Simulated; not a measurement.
# GeLiAl, a composed functional: a self-consistent calculation at fixed positions

Program: an electronic-structure code (development build), plane waves with its own PAW datasets. The cell is a known structure type with other elements put in, at an estimated volume, with no exact symmetry. It was generated, and needn't be a real material.

## Input

Lengths are in Å, energies in eV and positions fractional. Keys for the starting density, mixing and convergence are left out.

```yaml
crystal:
  lattice:
    - [-0.04427281, 2.92882881, 2.92100894]
    - [2.98577597, -0.07183938, 2.94857551]
    - [2.93841826, 2.90903768, -0.02448168]
  atoms:
    - { symbol: Ge, position: [0.516548, 0.515457, 0.510214] }
    - { symbol: Li, position: [0.858187, 0.745309, 0.693682] }
    - { symbol: Al, position: [0.289103, 0.151587, 0.269005] }
kpoints:
  mp_grid: { grid: [5, 5, 5], shift: [0.0, 0.0, 0.5] }
magnetization:
  spin_polarized: false
scf:
  occupations: { method: fermi_dirac }
  lower_state_search: "off"
hamiltonian:
  pseudopotentials: { kind: paw }
  xc: { exchange: { rpw86: 0.69, pbe: 0.31 }, correlation: pbe }
basis:
  ecutwfc: 420
```

## Result

- Free energy: -5067.1837 eV per cell, -1689.0612 eV per atom (its zero depends on the PAW datasets)
- Energy extrapolated to zero smearing: -5067.1779 eV per cell
- Valence electrons: 20
- k-points at the start of the run: 63
- Spin: not polarised

Electrons near each atom are the smooth valence density's integral over a sphere (radii in Å: Ge 1.40, Li 1.40, Al 1.40). The spheres may overlap, only waves up to 11 Å⁻¹ are summed, and the values aren't ionic charges.

| Atom | Electrons |
|---|---|
| Ge 1 | 13.32 |
| Li 2 | 3.05 |
| Al 3 | 2.20 |

Long-wave Fourier components of the smooth valence density, as the integral over the cell of the density times exp(-iG·r), in electrons:

| h k l | d, Å | Re | Im |
|---|---|---|---|
| 0 1 0 | 3.476 | -10.1 | 2.37 |
| 1 0 0 | 3.433 | -9.36 | 1.83 |
| 0 0 1 | 3.404 | -11.2 | 1.76 |
| 1 1 1 | 3.366 | -10.8 | 1.56 |
| 0 1 1 | 2.983 | 7.44 | -2.52 |
| 1 0 1 | 2.954 | 7.34 | -0.85 |
| 1 1 0 | 2.947 | 7.58 | -0.96 |
| 1 -1 0 | 2.132 | 8.65 | -0.96 |
| 0 1 -1 | 2.105 | 8.86 | -0.83 |
| 1 2 1 | 2.097 | 8.40 | -3.13 |
| 1 0 -1 | 2.096 | 8.22 | -1.59 |
| 2 1 1 | 2.068 | 7.71 | -3.91 |
| 1 1 2 | 2.067 | 8.55 | -2.33 |
| 0 2 1 | 1.814 | -5.69 | 0.35 |

This state isn't known to be the ground state.
